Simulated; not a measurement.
# F6CoSn, PBE +U: a self-consistent calculation at fixed positions

Program: an electronic-structure code (development build), plane waves with its own PAW datasets. The cell is strained, with displaced atoms. It was generated, and needn't be a real material.

## Input

Lengths are in Å, energies in eV and positions fractional. Keys for the starting density, mixing and convergence are left out.

```yaml
crystal:
  lattice:
    - [5.203192, -0.017595, 0.01375]
    - [-2.616833, 4.518898, 0.004279]
    - [0.022413, -2.995251, 4.622475]
  atoms:
    - { symbol: F, position: [0.428723, 0.237055, 0.242533] }
    - { symbol: F, position: [0.006344, 0.439848, 0.252025] }
    - { symbol: F, position: [0.810452, 0.828446, 0.248247] }
    - { symbol: F, position: [0.580125, 0.767516, 0.751797] }
    - { symbol: F, position: [0.985637, 0.570195, 0.751619] }
    - { symbol: F, position: [0.199786, 0.167828, 0.741895] }
    - { symbol: Co, position: [0.508007, 0.012971, 0.519148], spin: 3.0 }
    - { symbol: Sn, position: [0.999868, 0.994053, 0.011178] }
kpoints:
  mp_grid: { grid: [4, 5, 4], shift: [0.0, 0.0, 0.0] }
magnetization:
  spin_polarized: true
scf:
  occupations: { method: tetrahedron }
hamiltonian:
  pseudopotentials: { kind: paw }
  xc: pbe
  hubbard:
    sites: [{ species: Co, l: d, u_eff: 1.54 }]
    projectors: all-electron-ortho-atomic
basis:
  ecutwfc: 420
```

## Result

- Free energy: -15999.0549 eV per cell, -1999.8819 eV per atom (its zero depends on the PAW datasets)
- Valence electrons: 73
- k-points at the start of the run: 42
- Spin: collinear
- Total spin moment of the cell: about 3.0 μB

Electrons near each atom are the smooth valence density's integral over a sphere (radii in Å: F 0.96, Co 1.39, Sn 1.40). The spheres may overlap, only waves up to 11 Å⁻¹ are summed, and the values aren't ionic charges. The spin moments are the program's own, from other spheres that don't overlap.

| Atom | Electrons | Spin moment, μB |
|---|---|---|
| F 1 | 6.70 | 0.02 |
| F 2 | 6.67 | 0.02 |
| F 3 | 6.73 | 0.02 |
| F 4 | 6.68 | 0.03 |
| F 5 | 6.71 | 0.02 |
| F 6 | 6.67 | 0.04 |
| Co 7 | 15.38 | 2.69 |
| Sn 8 | 12.87 | 0.00 |

Eigenvalues of the Hubbard occupation matrices (spin up; spin down):

- Co 7 3d: 1.00 1.00 1.00 1.00 1.00; 0.02 0.08 0.09 1.00 1.00

Long-wave Fourier components of the smooth valence density, as the integral over the cell of the density times exp(-iG·r), in electrons:

| h k l | d, Å | Re | Im |
|---|---|---|---|
| 0 0 1 | 4.630 | -3.73 | 1.00 |
| 1 -1 0 | 4.296 | 1.93 | -2.05 |
| 1 0 0 | 4.285 | 1.69 | 1.18 |
| 0 1 -1 | 4.283 | 2.43 | 0.21 |
| 1 -1 1 | 3.792 | 18.8 | -1.99 |
| 0 1 0 | 3.791 | 18.7 | -0.36 |
| 1 0 -1 | 3.761 | 17.3 | 2.14 |
| 1 0 1 | 2.757 | 23.1 | -2.51 |
| 1 -1 -1 | 2.751 | 22.3 | 1.57 |
| 0 1 -2 | 2.745 | 23.5 | 3.39 |
| 1 -2 1 | 2.611 | 5.82 | -1.46 |
| 2 -1 0 | 2.602 | 4.29 | -1.00 |
| 1 1 -1 | 2.596 | 5.92 | 1.56 |
| 0 1 1 | 2.370 | -9.14 | 2.43 |

This state isn't known to be the ground state.
